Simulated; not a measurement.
# Au2Br6Cs2, r2SCAN +U: a self-consistent calculation at fixed positions

Program: an electronic-structure code (development build), plane waves with its own PAW datasets. The cell is a known structure type with other elements put in, at an estimated volume. It was generated, and needn't be a real material.

## Input

Lengths are in Å, energies in eV and positions fractional. Keys for the starting density, mixing and convergence are left out.

```yaml
crystal:
  lattice:
    - [0.0, 7.730787, 0.0]
    - [7.730787, 0.0, 0.0]
    - [3.865394, 3.865394, -5.642243]
  atoms:
    - { symbol: Au, position: [0.0, 0.0, 0.0] }
    - { symbol: Au, position: [0.5, 0.5, 0.0] }
    - { symbol: Br, position: [0.2258, 0.2258, 0.0] }
    - { symbol: Br, position: [0.2258, 0.7742, 0.0] }
    - { symbol: Br, position: [0.7742, 0.7742, 0.0] }
    - { symbol: Br, position: [0.7742, 0.2258, 0.0] }
    - { symbol: Br, position: [0.7139, 0.7139, 0.5722] }
    - { symbol: Br, position: [0.2861, 0.2861, 0.4278] }
    - { symbol: Cs, position: [0.75, 0.25, 0.5] }
    - { symbol: Cs, position: [0.25, 0.75, 0.5] }
kpoints:
  mp_grid: { grid: [3, 3, 3], shift: [0.0, 0.0, 0.0] }
magnetization:
  spin_polarized: false
scf:
  occupations: { method: fermi_dirac }
  lower_state_search: "off"
hamiltonian:
  pseudopotentials: { kind: paw }
  xc: r2scan
  hubbard:
    projectors: all-electron-ortho-atomic
    sites: [{ species: Br, l: p, u_eff: 3.71 }]
basis:
  ecutwfc: 500
```

## Result

- Free energy: -54461.8797 eV per cell, -5446.1880 eV per atom (its zero depends on the PAW datasets)
- Energy extrapolated to zero smearing: -54461.8762 eV per cell
- Valence electrons: 98
- k-points at the start of the run: 6
- Spin: not polarised

Electrons near each atom are the smooth valence density's integral over a sphere (radii in Å: Au 1.40, Br 1.40, Cs 1.40). The spheres may overlap, only waves up to 11 Å⁻¹ are summed, and the values aren't ionic charges.

| Atom | Electrons |
|---|---|
| Au 1 | 17.85 |
| Au 2 | 17.79 |
| Br 3 | 6.16 |
| Br 4 | 6.16 |
| Br 5 | 6.16 |
| Br 6 | 6.16 |
| Br 7 | 6.22 |
| Br 8 | 6.22 |
| Cs 9 | 6.67 |
| Cs 10 | 6.67 |

Eigenvalues of the Hubbard occupation matrices (for one spin):

- Br 3 4p: 0.77 0.98 0.99
- Br 4 4p: 0.77 0.98 0.99
- Br 5 4p: 0.77 0.98 0.99
- Br 6 4p: 0.77 0.98 0.99
- Br 7 4p: 0.83 0.98 0.98
- Br 8 4p: 0.83 0.98 0.98

Long-wave Fourier components of the smooth valence density, as its integral over the cell times exp(-iG·r), in electrons:

| h k l | d, Å | Re | Im |
|---|---|---|---|
| 0 1 0 | 6.378 | 0.83 | 0.00 |
| 0 1 1 | 6.378 | 0.83 | 0.00 |
| 1 0 0 | 6.378 | 0.83 | 0.00 |
| 1 0 1 | 6.378 | 0.83 | 0.00 |
| 0 0 1 | 5.642 | 32.0 | 0.00 |
| 1 1 1 | 5.466 | 31.3 | 0.00 |
| 1 -1 0 | 5.466 | 31.3 | 0.00 |
| 1 1 0 | 3.926 | 29.8 | 0.00 |
| 1 1 2 | 3.926 | 29.8 | 0.00 |
| 1 -1 1 | 3.926 | 29.8 | 0.00 |
| 1 -1 -1 | 3.926 | 29.8 | 0.00 |
| 0 2 1 | 3.865 | 29.2 | 0.00 |
| 2 0 1 | 3.865 | 29.2 | 0.00 |
| 0 1 2 | 3.382 | 6.47 | 0.00 |

This state isn't known to be the ground state.
